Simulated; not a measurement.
# Si4Ir4Ca2, r2SCAN: a self-consistent calculation at fixed positions

Program: an electronic-structure code (development build), plane waves with its own PAW datasets. The cell is a known structure type with other elements put in, then strained and with its atoms displaced. It was generated, and needn't be a real material.

## Input

Lengths are in Å, energies in eV and positions fractional. Keys for the starting density, mixing and convergence are left out.

```yaml
crystal:
  lattice:
    - [-0.094486, 5.14244, 3.168618]
    - [0.053973, -5.099905, 3.101621]
    - [5.897165, -0.107284, -3.172092]
  atoms:
    - { symbol: Si, position: [0.317888, 0.69399, 0.991497] }
    - { symbol: Si, position: [0.705042, 0.329203, 0.989848] }
    - { symbol: Si, position: [0.421476, 0.581829, 0.49808] }
    - { symbol: Si, position: [0.071246, 0.929376, 0.518175] }
    - { symbol: Ir, position: [0.377737, 0.388886, 0.735406] }
    - { symbol: Ir, position: [0.601465, 0.578677, 0.256278] }
    - { symbol: Ir, position: [0.389196, 0.90231, 0.778821] }
    - { symbol: Ir, position: [0.121794, 0.61983, 0.258287] }
    - { symbol: Ca, position: [0.974427, 0.009558, 0.998703] }
    - { symbol: Ca, position: [0.756725, 0.241854, 0.491408] }
kpoints:
  mp_grid: { grid: [4, 4, 3], shift: [0.5, 0.5, 0.5] }
magnetization:
  spin_polarized: false
scf:
  occupations: { method: cold, width: 0.1528 }
  lower_state_search: "off"
hamiltonian:
  pseudopotentials: { kind: paw }
  xc: r2scan
basis:
  ecutwfc: 500
```

## Result

- Free energy: -54001.6922 eV per cell, -5400.1692 eV per atom (its zero depends on the PAW datasets)
- Energy extrapolated to zero smearing: -54001.6881 eV per cell
- Valence electrons: 104
- k-points at the start of the run: 24
- Spin: not polarised

Electrons near each atom are the smooth valence density's integral over a sphere (radii in Å: Si 1.40, Ir 1.40, Ca 1.40). The spheres may overlap, only waves up to 11 Å⁻¹ are summed, and the values aren't ionic charges.

| Atom | Electrons |
|---|---|
| Si 1 | 4.11 |
| Si 2 | 4.41 |
| Si 3 | 4.59 |
| Si 4 | 4.00 |
| Ir 5 | 16.38 |
| Ir 6 | 16.26 |
| Ir 7 | 16.59 |
| Ir 8 | 16.45 |
| Ca 9 | 8.36 |
| Ca 10 | 8.34 |

Long-wave Fourier components of the smooth valence density, as its integral over the cell times exp(-iG·r), in electrons:

| h k l | d, Å | Re | Im |
|---|---|---|---|
| 0 0 1 | 5.875 | -0.04 | -0.03 |
| 1 -1 0 | 5.119 | -0.93 | 0.57 |
| 1 0 -1 | 4.939 | -13.1 | 14.4 |
| 0 1 0 | 4.851 | -15.5 | 9.34 |
| 1 0 0 | 4.843 | -15.4 | -13.0 |
| 0 1 -1 | 4.835 | -7.23 | -16.4 |
| 1 -1 -1 | 3.916 | 6.30 | -0.17 |
| 1 -1 1 | 3.805 | 3.84 | 1.15 |
| 1 0 -2 | 3.206 | 20.7 | 22.1 |
| 0 1 1 | 3.160 | 20.2 | 23.1 |
| 0 1 -2 | 3.146 | 25.7 | -18.8 |
| 1 1 -1 | 3.135 | -1.35 | 2.69 |
| 1 0 1 | 3.128 | 16.9 | -18.4 |
| 2 -1 -1 | 2.942 | -4.15 | -4.03 |

This state isn't known to be the ground state.
